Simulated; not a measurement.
# Si4Ir4Er4, PBE: a self-consistent calculation at fixed positions

Program: an electronic-structure code (development build), plane waves with its own PAW datasets. The cell is strained, with displaced atoms. It was generated, and needn't be a real material.

## Input

Lengths are in Å, energies in eV and positions fractional. Keys for the starting density, mixing and convergence are left out.

```yaml
crystal:
  lattice:
    - [6.828919, 0.084841, 0.056823]
    - [0.052398, 4.310364, 0.097523]
    - [0.06281, 0.174545, 7.470362]
  atoms:
    - { symbol: Si, position: [0.268737, 0.255873, 0.367888] }
    - { symbol: Si, position: [0.248259, 0.765618, 0.880739] }
    - { symbol: Si, position: [0.761405, 0.266168, 0.126224] }
    - { symbol: Si, position: [0.748015, 0.726949, 0.628899] }
    - { symbol: Ir, position: [0.157986, 0.251089, 0.066132] }
    - { symbol: Ir, position: [0.345736, 0.756114, 0.577225] }
    - { symbol: Ir, position: [0.657038, 0.245916, 0.437136] }
    - { symbol: Ir, position: [0.848332, 0.758859, 0.925373] }
    - { symbol: Er, position: [0.013307, 0.242635, 0.69379] }
    - { symbol: Er, position: [0.484153, 0.756465, 0.190007] }
    - { symbol: Er, position: [0.522057, 0.270545, 0.813357] }
    - { symbol: Er, position: [0.988674, 0.745181, 0.302224] }
kpoints:
  mp_grid: { grid: [3, 4, 3], shift: [0.5, 0.5, 0.5] }
magnetization:
  spin_polarized: false
scf:
  occupations: { method: fermi_dirac }
  lower_state_search: "off"
hamiltonian:
  pseudopotentials: { kind: paw }
  xc: pbe
basis:
  ecutwfc: 420
```

## Result

- Free energy: -98637.9800 eV per cell, -8219.8317 eV per atom (its zero depends on the PAW datasets)
- Energy extrapolated to zero smearing: -98636.8756 eV per cell
- Valence electrons: 172
- k-points at the start of the run: 18
- Spin: not polarised

Electrons near each atom are the smooth valence density's integral over a sphere (radii in Å: Si 1.40, Ir 1.40, Er 1.40). The spheres may overlap, only waves up to 11 Å⁻¹ are summed, and the values aren't ionic charges.

| Atom | Electrons |
|---|---|
| Si 1 | 3.52 |
| Si 2 | 3.62 |
| Si 3 | 3.53 |
| Si 4 | 3.61 |
| Ir 5 | 16.01 |
| Ir 6 | 15.96 |
| Ir 7 | 15.96 |
| Ir 8 | 16.02 |
| Er 9 | 20.13 |
| Er 10 | 20.12 |
| Er 11 | 20.14 |
| Er 12 | 20.10 |

Long-wave Fourier components of the smooth valence density, as its integral over the cell times exp(-iG·r), in electrons:

| h k l | d, Å | Re | Im |
|---|---|---|---|
| 0 0 1 | 7.464 | 1.99 | 1.55 |
| 1 0 0 | 6.827 | 0.14 | 0.35 |
| 1 0 1 | 5.078 | 0.80 | -0.83 |
| 1 0 -1 | 4.998 | 3.86 | -0.82 |
| 0 1 0 | 4.306 | -0.22 | 0.10 |
| 0 1 1 | 3.806 | 35.4 | -0.53 |
| 0 0 2 | 3.732 | -19.1 | -0.72 |
| 1 1 0 | 3.682 | 3.04 | -0.41 |
| 0 1 -1 | 3.658 | -36.4 | 1.17 |
| 1 -1 0 | 3.603 | 0.17 | -0.62 |
| 2 0 0 | 3.413 | 39.0 | -0.59 |
| 1 1 1 | 3.366 | -24.6 | 5.30 |
| 1 0 2 | 3.297 | -28.4 | 0.38 |
| 1 -1 -1 | 3.283 | 27.8 | -3.04 |

This state isn't known to be the ground state.
